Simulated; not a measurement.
# Sc2Al2O2C2, r2SCAN: a self-consistent calculation at fixed positions

Program: an electronic-structure code (development build), plane waves with its own PAW datasets. The cell is disordered. It was generated, and needn't be a real material.

## Input

Lengths are in Å, energies in eV and positions fractional. Keys for the starting density, mixing and convergence are left out.

```yaml
crystal:
  lattice:
    - [5.096079, 0.171985, 1.375172]
    - [0.506728, 4.240125, -0.571361]
    - [-0.157727, 0.762221, 4.469773]
  atoms:
    - { symbol: Sc, position: [0.773888, 0.965921, 0.141061] }
    - { symbol: Sc, position: [0.348822, 0.174899, 0.842326] }
    - { symbol: Al, position: [0.955477, 0.174218, 0.573264] }
    - { symbol: Al, position: [0.655614, 0.638346, 0.66375] }
    - { symbol: O, position: [0.217415, 0.674163, 0.094598] }
    - { symbol: O, position: [0.250477, 0.692563, 0.689381] }
    - { symbol: C, position: [0.498908, 0.537476, 0.227346] }
    - { symbol: C, position: [0.928927, 0.472246, 0.927133] }
kpoints:
  mp_grid: { grid: [4, 4, 4], shift: [0.0, 0.0, 0.5] }
magnetization:
  spin_polarized: false
scf:
  occupations: { method: fermi_dirac }
  lower_state_search: "off"
hamiltonian:
  pseudopotentials: { kind: paw }
  xc: r2scan
basis:
  ecutwfc: 500
```

## Result

- Free energy: -6993.0470 eV per cell, -874.1309 eV per atom (its zero depends on the PAW datasets)
- Energy extrapolated to zero smearing: -6992.9735 eV per cell
- Valence electrons: 48
- k-points at the start of the run: 32
- Spin: not polarised

Electrons near each atom are the smooth valence density's integral over a sphere (radii in Å: Sc 1.40, Al 1.40, O 0.95, C 1.06). The spheres may overlap, only waves up to 11 Å⁻¹ are summed, and the values aren't ionic charges.

| Atom | Electrons |
|---|---|
| Sc 1 | 9.77 |
| Sc 2 | 9.68 |
| Al 3 | 2.41 |
| Al 4 | 2.55 |
| O 5 | 5.54 |
| O 6 | 5.57 |
| C 7 | 3.39 |
| C 8 | 3.60 |

Long-wave Fourier components of the smooth valence density, as its integral over the cell times exp(-iG·r), in electrons:

| h k l | d, Å | Re | Im |
|---|---|---|---|
| 1 0 0 | 5.112 | -2.27 | -5.66 |
| 0 0 1 | 4.417 | 13.2 | 2.51 |
| 0 1 0 | 4.282 | 1.08 | 3.93 |
| 1 0 1 | 3.795 | 11.7 | -1.60 |
| 1 1 0 | 3.470 | 1.39 | 9.17 |
| 1 -1 0 | 3.122 | -2.63 | 3.59 |
| 0 1 1 | 3.083 | 6.82 | -2.40 |
| 0 1 -1 | 3.066 | -2.79 | 1.04 |
| 1 0 -1 | 3.021 | -9.28 | 1.02 |
| 1 1 1 | 2.966 | 0.69 | -0.63 |
| 1 -1 1 | 2.728 | 7.62 | -3.13 |
| 2 0 0 | 2.556 | -11.5 | 6.57 |
| 1 1 -1 | 2.541 | -7.27 | 9.42 |
| 2 0 1 | 2.468 | -8.76 | 3.24 |

This state isn't known to be the ground state.
